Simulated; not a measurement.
# MnGeIr, r2SCAN: a self-consistent calculation at fixed positions

Program: an electronic-structure code (development build), plane waves with its own PAW datasets. The cell is a known structure type with other elements put in, at an estimated volume. It was generated, and needn't be a real material.

## Input

Lengths are in Å, energies in eV and positions fractional. Keys for the starting density, mixing and convergence are left out.

```yaml
crystal:
  lattice:
    - [0.0, 2.96117, 2.96117]
    - [2.96117, 0.0, 2.96117]
    - [2.96117, 2.96117, 0.0]
  atoms:
    - { symbol: Mn, position: [0.0, 0.0, 0.0] }
    - { symbol: Ge, position: [0.25, 0.25, 0.25] }
    - { symbol: Ir, position: [0.5, 0.5, 0.5] }
kpoints:
  mp_grid: { grid: [5, 5, 5], shift: [0.0, 0.0, 0.0] }
magnetization:
  spin_polarized: false
scf:
  occupations: { method: methfessel_paxton, width: 0.0529 }
  lower_state_search: "off"
hamiltonian:
  pseudopotentials: { kind: paw }
  xc: r2scan
basis:
  ecutwfc: 500
```

## Result

- Free energy: -20153.5919 eV per cell, -6717.8640 eV per atom (its zero depends on the PAW datasets)
- Energy extrapolated to zero smearing: -20153.5904 eV per cell
- Valence electrons: 46
- k-points at the start of the run: 10
- Spin: not polarised

Electrons near each atom are the smooth valence density's integral over a sphere (radii in Å: Mn 1.40, Ge 1.40, Ir 1.40). The spheres may overlap, only waves up to 11 Å⁻¹ are summed, and the values aren't ionic charges.

| Atom | Electrons |
|---|---|
| Mn 1 | 14.41 |
| Ge 2 | 13.42 |
| Ir 3 | 15.97 |

Long-wave Fourier components of the smooth valence density, as the integral over the cell of the density times exp(-iG·r), in electrons:

| h k l | d, Å | Re | Im |
|---|---|---|---|
| 0 0 1 | 3.419 | -0.01 | -10.3 |
| 0 1 0 | 3.419 | -0.01 | -10.3 |
| 1 0 0 | 3.419 | -0.01 | -10.3 |
| 1 1 1 | 3.419 | -0.01 | 10.3 |
| 0 1 1 | 2.961 | 10.5 | 0.00 |
| 1 0 1 | 2.961 | 10.5 | 0.00 |
| 1 1 0 | 2.961 | 10.5 | 0.00 |
| 0 1 -1 | 2.094 | 21.6 | 0.00 |
| 1 0 -1 | 2.094 | 21.6 | 0.00 |
| 1 1 2 | 2.094 | 21.6 | 0.00 |
| 1 -1 0 | 2.094 | 21.6 | 0.00 |
| 1 2 1 | 2.094 | 21.6 | 0.00 |
| 2 1 1 | 2.094 | 21.6 | 0.00 |
| 0 1 2 | 1.786 | 2.11 | 6.52 |

This state isn't known to be the ground state. Spin polarisation was switched off, and a magnetic state may lie much lower.
